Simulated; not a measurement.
# FeAlTe5, r2SCAN: a self-consistent calculation at fixed positions

Program: an electronic-structure code (development build), plane waves with its own PAW datasets. The cell is a known structure type with other elements put in, then strained and with its atoms displaced. It was generated, and needn't be a real material.

## Input

Lengths are in Å, energies in eV and positions fractional. Keys for the starting density, mixing and convergence are left out.

```yaml
crystal:
  lattice:
    - [0.012159, 0.01906, 4.614052]
    - [4.747884, -4.010009, 2.303028]
    - [4.663538, 3.924324, -2.278085]
  atoms:
    - { symbol: Fe, position: [0.022477, 0.009505, 0.011509] }
    - { symbol: Al, position: [0.006633, 0.495959, 0.482515] }
    - { symbol: Te, position: [0.968973, 0.72187, 0.719028] }
    - { symbol: Te, position: [0.962665, 0.280024, 0.264662] }
    - { symbol: Te, position: [0.489855, 0.515013, 0.495321] }
    - { symbol: Te, position: [0.690694, 0.78406, 0.209546] }
    - { symbol: Te, position: [0.321668, 0.186358, 0.806067] }
kpoints:
  mp_grid: { grid: [5, 3, 3], shift: [0.0, 0.5, 0.0] }
magnetization:
  spin_polarized: false
scf:
  occupations: { method: gaussian, width: 0.2104 }
  lower_state_search: "off"
hamiltonian:
  pseudopotentials: { kind: paw }
  xc: r2scan
basis:
  ecutwfc: 500
```

## Result

- Free energy: -39989.9757 eV per cell, -5712.8537 eV per atom (its zero depends on the PAW datasets)
- Energy extrapolated to zero smearing: -39989.9219 eV per cell
- Valence electrons: 99
- k-points at the start of the run: 23
- Spin: not polarised

Electrons near each atom are the smooth valence density's integral over a sphere (radii in Å: Fe 1.40, Al 1.40, Te 1.40). The spheres may overlap, only waves up to 11 Å⁻¹ are summed, and the values aren't ionic charges.

| Atom | Electrons |
|---|---|
| Fe 1 | 15.50 |
| Al 2 | 4.38 |
| Te 3 | 14.31 |
| Te 4 | 14.45 |
| Te 5 | 14.48 |
| Te 6 | 14.30 |
| Te 7 | 14.16 |

Long-wave Fourier components of the smooth valence density, as its integral over the cell times exp(-iG·r), in electrons:

| h k l | d, Å | Re | Im |
|---|---|---|---|
| 0 1 0 | 6.129 | 2.10 | 1.14 |
| 0 0 1 | 6.020 | 3.07 | -2.27 |
| 0 1 1 | 4.705 | 29.1 | -2.41 |
| 1 1 0 | 4.152 | -3.68 | -5.07 |
| 1 0 -1 | 4.134 | -3.46 | -1.16 |
| 1 0 0 | 4.005 | 16.0 | 2.61 |
| 1 1 -1 | 3.976 | 20.9 | 1.98 |
| 0 1 -1 | 3.976 | 29.9 | -5.37 |
| 0 2 0 | 3.065 | -11.6 | -5.85 |
| 1 2 0 | 3.058 | -19.0 | -6.04 |
| 1 -1 -1 | 3.057 | -22.6 | -3.81 |
| 1 1 1 | 3.043 | -22.8 | -7.76 |
| 1 0 -2 | 3.017 | -18.8 | -2.44 |
| 0 0 2 | 3.010 | -12.0 | -1.28 |

This state isn't known to be the ground state.
